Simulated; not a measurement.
# O6Ho, PBE: a self-consistent calculation at fixed positions

Program: an electronic-structure code (development build), plane waves with its own PAW datasets. The system is an isolated atom, molecule or cluster in a periodic box.

## Input

Lengths are in Å, energies in eV and positions fractional. Keys for the starting density, mixing and convergence are left out.

```yaml
crystal:
  lattice:
    - [10.685025, 0.0, 0.0]
    - [0.0, 10.685025, 0.0]
    - [0.0, 0.0, 10.685025]
  atoms:
    - { symbol: O, position: [0.34173981, 0.417819697, 0.381931962] }
    - { symbol: O, position: [0.635310949, 0.598324671, 0.3642449] }
    - { symbol: O, position: [0.586795074, 0.337097857, 0.381931962] }
    - { symbol: Ho, position: [0.5, 0.5, 0.5] }
    - { symbol: O, position: [0.364689051, 0.598324671, 0.6357551] }
    - { symbol: O, position: [0.65826019, 0.417819697, 0.618068038] }
    - { symbol: O, position: [0.413204926, 0.337097857, 0.618068038] }
kpoints:
  mp_grid: { grid: [1, 1, 1], shift: [0.0, 0.0, 0.0] }
magnetization:
  spin_polarized: false
scf:
  occupations: { method: fermi_dirac }
  lower_state_search: "off"
hamiltonian:
  pseudopotentials: { kind: paw }
  xc: pbe
basis:
  ecutwfc: 420
```

## Result

- Free energy: -14698.0359 eV per cell, -2099.7194 eV per atom (its zero depends on the PAW datasets)
- Energy extrapolated to zero smearing: -14697.4798 eV per cell
- Valence electrons: 57
- k-points at the start of the run: 1
- Spin: not polarised

Electrons near each atom are the smooth valence density's integral over a sphere (radii in Å: O 0.95, Ho 1.40). The spheres may overlap, only waves up to 11 Å⁻¹ are summed, and the values aren't ionic charges.

| Atom | Electrons |
|---|---|
| O 1 | 5.17 |
| O 2 | 5.19 |
| O 3 | 5.13 |
| Ho 4 | 18.90 |
| O 5 | 5.19 |
| O 6 | 5.17 |
| O 7 | 5.13 |

Long-wave Fourier components of the smooth valence density, as its integral over the cell times exp(-iG·r), in electrons:

| h k l | d, Å | Re | Im |
|---|---|---|---|
| 0 0 1 | 10.685 | -44.8 | 0.00 |
| 0 1 0 | 10.685 | -45.7 | -9.13 |
| 1 0 0 | 10.685 | -43.9 | 0.00 |
| 0 1 1 | 7.556 | 36.7 | 7.08 |
| 0 1 -1 | 7.556 | 36.7 | 7.08 |
| 1 0 1 | 7.556 | 39.7 | 0.00 |
| 1 0 -1 | 7.556 | 31.5 | 0.00 |
| 1 1 0 | 7.556 | 35.5 | 7.12 |
| 1 -1 0 | 7.556 | 35.5 | -7.12 |
| 1 1 1 | 6.169 | -31.4 | -1.93 |
| 1 1 -1 | 6.169 | -27.9 | -8.98 |
| 1 -1 1 | 6.169 | -31.4 | 1.93 |
| 1 -1 -1 | 6.169 | -27.9 | 8.98 |
| 0 0 2 | 5.343 | 17.8 | 0.00 |

This state isn't known to be the ground state.
